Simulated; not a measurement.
# Ge2HgCs2, PBE: a self-consistent calculation at fixed positions

Program: an electronic-structure code (development build), plane waves with its own PAW datasets. The cell is a known structure type with other elements put in, then strained and with its atoms displaced. It was generated, and needn't be a real material.

## Input

Lengths are in Å, energies in eV and positions fractional. Keys for the starting density, mixing and convergence are left out.

```yaml
crystal:
  lattice:
    - [-0.002166, 4.553295, 0.003509]
    - [4.595084, -0.002166, -0.001475]
    - [2.298919, 2.269713, -7.660265]
  atoms:
    - { symbol: Ge, position: [0.129622, 0.134634, 0.739339] }
    - { symbol: Ge, position: [0.868541, 0.853823, 0.279165] }
    - { symbol: Hg, position: [0.987291, 0.996743, 0.007268] }
    - { symbol: Cs, position: [0.31466, 0.319707, 0.330745] }
    - { symbol: Cs, position: [0.617594, 0.61438, 0.705209] }
kpoints:
  mp_grid: { grid: [4, 4, 3], shift: [0.0, 0.0, 0.5] }
magnetization:
  spin_polarized: false
scf:
  occupations: { method: fermi_dirac }
  lower_state_search: "off"
hamiltonian:
  pseudopotentials: { kind: paw }
  xc: pbe
basis:
  ecutwfc: 420
```

## Result

- Free energy: -33738.8111 eV per cell, -6747.7622 eV per atom (its zero depends on the PAW datasets)
- Energy extrapolated to zero smearing: -33738.7421 eV per cell
- Valence electrons: 66
- k-points at the start of the run: 26
- Spin: not polarised

Electrons near each atom are the smooth valence density's integral over a sphere (radii in Å: Ge 1.40, Hg 1.40, Cs 1.40). The spheres may overlap, only waves up to 11 Å⁻¹ are summed, and the values aren't ionic charges.

| Atom | Electrons |
|---|---|
| Ge 1 | 13.57 |
| Ge 2 | 13.44 |
| Hg 3 | 19.36 |
| Cs 4 | 6.75 |
| Cs 5 | 6.75 |

Long-wave Fourier components of the smooth valence density, as its integral over the cell times exp(-iG·r), in electrons:

| h k l | d, Å | Re | Im |
|---|---|---|---|
| 0 0 1 | 7.661 | 9.56 | -0.01 |
| 0 1 1 | 4.402 | 26.5 | -1.24 |
| 0 1 0 | 4.401 | 24.4 | -0.42 |
| 1 0 0 | 4.367 | 25.6 | 0.09 |
| 1 0 1 | 4.363 | 25.1 | -0.76 |
| 0 0 2 | 3.831 | -12.4 | 2.50 |
| 0 1 2 | 3.417 | 4.43 | 0.23 |
| 0 1 -1 | 3.415 | 3.13 | 1.53 |
| 1 0 -1 | 3.401 | 3.70 | 2.97 |
| 1 0 2 | 3.396 | 3.70 | 1.69 |
| 1 -1 0 | 3.236 | 40.3 | 0.20 |
| 1 1 1 | 3.233 | 39.9 | 2.42 |
| 1 -1 -1 | 2.982 | 8.58 | 0.99 |
| 1 -1 1 | 2.979 | 6.54 | 0.74 |

This state isn't known to be the ground state.
